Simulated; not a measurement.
# H2O2CoC2, PBEsol: a self-consistent calculation at fixed positions

Program: an electronic-structure code (development build), plane waves with its own PAW datasets. The cell is a known structure type with other elements put in, at an estimated volume. It was generated, and needn't be a real material.

## Input

Lengths are in Å, energies in eV and positions fractional. Keys for the starting density, mixing and convergence are left out.

```yaml
crystal:
  lattice:
    - [2.616312, 0.0, 0.0]
    - [-1.308151, 2.265792, 0.0]
    - [0.0, 0.0, 27.512026]
  atoms:
    - { symbol: H, position: [0.66667, 0.33333, 0.38552] }
    - { symbol: O, position: [0.66667, 0.33333, 0.41882] }
    - { symbol: Co, position: [0.0, 0.0, 0.45953] }
    - { symbol: O, position: [0.33333, 0.66667, 0.49966] }
    - { symbol: H, position: [0.33333, 0.66667, 0.53303] }
    - { symbol: C, position: [0.0, 0.0, 0.61502] }
    - { symbol: C, position: [0.66667, 0.33333, 0.61502] }
kpoints:
  mp_grid: { grid: [8, 8, 1], shift: [0.0, 0.0, 0.5] }
magnetization:
  spin_polarized: false
scf:
  occupations: { method: fermi_dirac, width: 0.0269 }
  lower_state_search: "off"
hamiltonian:
  pseudopotentials: { kind: paw }
  xc: pbesol
basis:
  ecutwfc: 420
```

## Result

- Free energy: -6736.1179 eV per cell, -962.3026 eV per atom (its zero depends on the PAW datasets)
- Energy extrapolated to zero smearing: -6736.1120 eV per cell
- Valence electrons: 39
- k-points at the start of the run: 10
- Spin: not polarised

Electrons near each atom are the smooth valence density's integral over a sphere (radii in Å: H 0.66, O 0.95, Co 1.39, C 1.06). The spheres may overlap, only waves up to 11 Å⁻¹ are summed, and the values aren't ionic charges.

| Atom | Electrons |
|---|---|
| H 1 | 1.18 |
| O 2 | 6.01 |
| Co 3 | 18.57 |
| O 4 | 6.02 |
| H 5 | 1.17 |
| C 6 | 4.35 |
| C 7 | 4.36 |

Long-wave Fourier components of the smooth valence density, as its integral over the cell times exp(-iG·r), in electrons:

| h k l | d, Å | Re | Im |
|---|---|---|---|
| 0 0 1 | 27.512 | -35.2 | -2.37 |
| 0 0 2 | 13.756 | 25.6 | 6.04 |
| 0 0 3 | 9.171 | -13.9 | -11.2 |
| 0 0 4 | 6.878 | 4.30 | 16.5 |
| 0 0 5 | 5.502 | 0.83 | -19.8 |
| 0 0 6 | 4.585 | -1.68 | 19.6 |
| 0 0 7 | 3.930 | 0.28 | -15.8 |
| 0 0 8 | 3.439 | 0.96 | 9.72 |
| 0 0 9 | 3.057 | -0.56 | -3.71 |
| 0 0 10 | 2.751 | -1.52 | -0.40 |
| 0 0 11 | 2.501 | 4.25 | 1.97 |
| 0 0 12 | 2.293 | -6.33 | -1.60 |
| 1 -1 0 | 2.266 | 7.50 | -1.37 |
| 0 1 0 | 2.266 | 7.50 | -1.37 |

This state isn't known to be the ground state.
